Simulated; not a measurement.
# VO3Y, PBE +U: a self-consistent calculation at fixed positions

Program: an electronic-structure code (development build), plane waves with its own PAW datasets. The cell is a known structure type with other elements put in, at an estimated volume. It was generated, and needn't be a real material.

## Input

Lengths are in Å, energies in eV and positions fractional. Keys for the starting density, mixing and convergence are left out.

```yaml
crystal:
  lattice:
    - [3.94434501, 0.0, 0.0]
    - [0.0, 3.94434501, 0.0]
    - [0.0, 0.0, 3.94434501]
  atoms:
    - { symbol: V, position: [0.0, 0.0, 0.0], spin: 2.0 }
    - { symbol: O, position: [0.5, 0.0, 0.0] }
    - { symbol: O, position: [0.0, 0.5, 0.0] }
    - { symbol: O, position: [0.0, 0.0, 0.5] }
    - { symbol: "Y", position: [0.5, 0.5, 0.5] }
kpoints:
  mp_grid: { grid: [5, 5, 5], shift: [0.5, 0.5, 0.5] }
magnetization:
  spin_polarized: true
scf:
  occupations: { method: fermi_dirac, width: 0.0252 }
hamiltonian:
  pseudopotentials: { kind: paw }
  xc: pbe
  hubbard:
    projectors: all-electron-ortho-atomic
    sites: [{ species: V, l: d, u_eff: 3.37 }]
basis:
  ecutwfc: 420
```

## Result

- Free energy: -8466.6383 eV per cell, -1693.3277 eV per atom (its zero depends on the PAW datasets)
- Energy extrapolated to zero smearing: -8466.6383 eV per cell
- Valence electrons: 42
- k-points at the start of the run: 63 (the crystal's symmetry wasn't imposed)
- Spin: collinear
- Total spin moment of the cell: about 2.0 μB

Electrons near each atom are the smooth valence density's integral over a sphere (radii in Å: V 1.40, O 0.95, Y 1.40). The spheres may overlap, only waves up to 11 Å⁻¹ are summed, and the values aren't ionic charges. The spin moments are the program's own, from other spheres that don't overlap.

| Atom | Electrons | Spin moment, μB |
|---|---|---|
| V 1 | 13.11 | 1.49 |
| O 2 | 5.71 | 0.01 |
| O 3 | 5.71 | 0.01 |
| O 4 | 5.71 | 0.01 |
| Y 5 | 8.52 | 0.03 |

Eigenvalues of the Hubbard occupation matrices (spin up; spin down):

- V 1 3d: 0.14 0.25 0.25 0.98 0.98; 0.08 0.08 0.10 0.22 0.22

Long-wave Fourier components of the smooth valence density, as the integral over the cell of the density times exp(-iG·r), in electrons:

| h k l | d, Å | Re | Im |
|---|---|---|---|
| 0 0 1 | 3.944 | 8.21 | 0.00 |
| 0 1 0 | 3.944 | 8.21 | 0.00 |
| 1 0 0 | 3.944 | 8.21 | 0.00 |
| 0 1 1 | 2.789 | 8.32 | 0.00 |
| 0 1 -1 | 2.789 | 8.21 | 0.00 |
| 1 0 1 | 2.789 | 8.32 | 0.00 |
| 1 0 -1 | 2.789 | 8.21 | 0.00 |
| 1 1 0 | 2.789 | 8.32 | 0.00 |
| 1 -1 0 | 2.789 | 8.21 | 0.00 |
| 1 1 1 | 2.277 | -7.65 | 0.00 |
| 1 1 -1 | 2.277 | -7.74 | 0.00 |
| 1 -1 1 | 2.277 | -7.74 | 0.00 |
| 1 -1 -1 | 2.277 | -7.74 | 0.00 |
| 0 0 2 | 1.972 | 17.3 | 0.00 |

This state isn't known to be the ground state.
